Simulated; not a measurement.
# HoCr3, a composed functional: a self-consistent calculation at fixed positions

Program: an electronic-structure code (development build), plane waves with its own PAW datasets. The cell is a known structure type with other elements put in, at an estimated volume. It was generated, and needn't be a real material.

## Input

Lengths are in Å, energies in eV and positions fractional. Keys for the starting density, mixing and convergence are left out.

```yaml
crystal:
  lattice:
    - [3.90732047, 0.0, 0.0]
    - [0.0, 3.90732047, 0.0]
    - [0.0, 0.0, 3.90732047]
  atoms:
    - { symbol: Ho, position: [0.0, 0.0, 0.0] }
    - { symbol: Cr, position: [0.0, 0.5, 0.5] }
    - { symbol: Cr, position: [0.5, 0.0, 0.5] }
    - { symbol: Cr, position: [0.5, 0.5, 0.0] }
kpoints:
  mp_grid: { grid: [5, 5, 5], shift: [0.5, 0.5, 0.5] }
magnetization:
  spin_polarized: false
scf:
  occupations: { method: gaussian, width: 0.1432 }
  lower_state_search: "off"
hamiltonian:
  pseudopotentials: { kind: paw }
  xc:
    exchange: { pbe: { weight: 1.0, kappa: 0.917, mu: 0.1327 } }
    correlation: { pbe: { weight: 1.0, beta: 0.0777 } }
basis:
  ecutwfc: 420
```

## Result

- Free energy: -21237.8983 eV per cell, -5309.4746 eV per atom (its zero depends on the PAW datasets)
- Energy extrapolated to zero smearing: -21237.7875 eV per cell
- Valence electrons: 63
- k-points at the start of the run: 10
- Spin: not polarised

Electrons near each atom are the smooth valence density's integral over a sphere (radii in Å: Ho 1.40, Cr 1.40). The spheres may overlap, only waves up to 11 Å⁻¹ are summed, and the values aren't ionic charges.

| Atom | Electrons |
|---|---|
| Ho 1 | 19.53 |
| Cr 2 | 13.47 |
| Cr 3 | 13.47 |
| Cr 4 | 13.47 |

Long-wave Fourier components of the smooth valence density, as its integral over the cell times exp(-iG·r), in electrons:

| h k l | d, Å | Re | Im |
|---|---|---|---|
| 0 0 1 | 3.907 | 5.03 | 0.00 |
| 0 1 0 | 3.907 | 5.03 | 0.00 |
| 1 0 0 | 3.907 | 5.03 | 0.00 |
| 0 1 1 | 2.763 | 3.95 | 0.00 |
| 0 1 -1 | 2.763 | 3.95 | 0.00 |
| 1 0 1 | 2.763 | 3.95 | 0.00 |
| 1 0 -1 | 2.763 | 3.95 | 0.00 |
| 1 1 0 | 2.763 | 3.95 | 0.00 |
| 1 -1 0 | 2.763 | 3.95 | 0.00 |
| 1 1 1 | 2.256 | 32.8 | 0.00 |
| 1 1 -1 | 2.256 | 32.8 | 0.00 |
| 1 -1 1 | 2.256 | 32.8 | 0.00 |
| 1 -1 -1 | 2.256 | 32.8 | 0.00 |
| 0 0 2 | 1.954 | 28.1 | 0.00 |

This state isn't known to be the ground state.
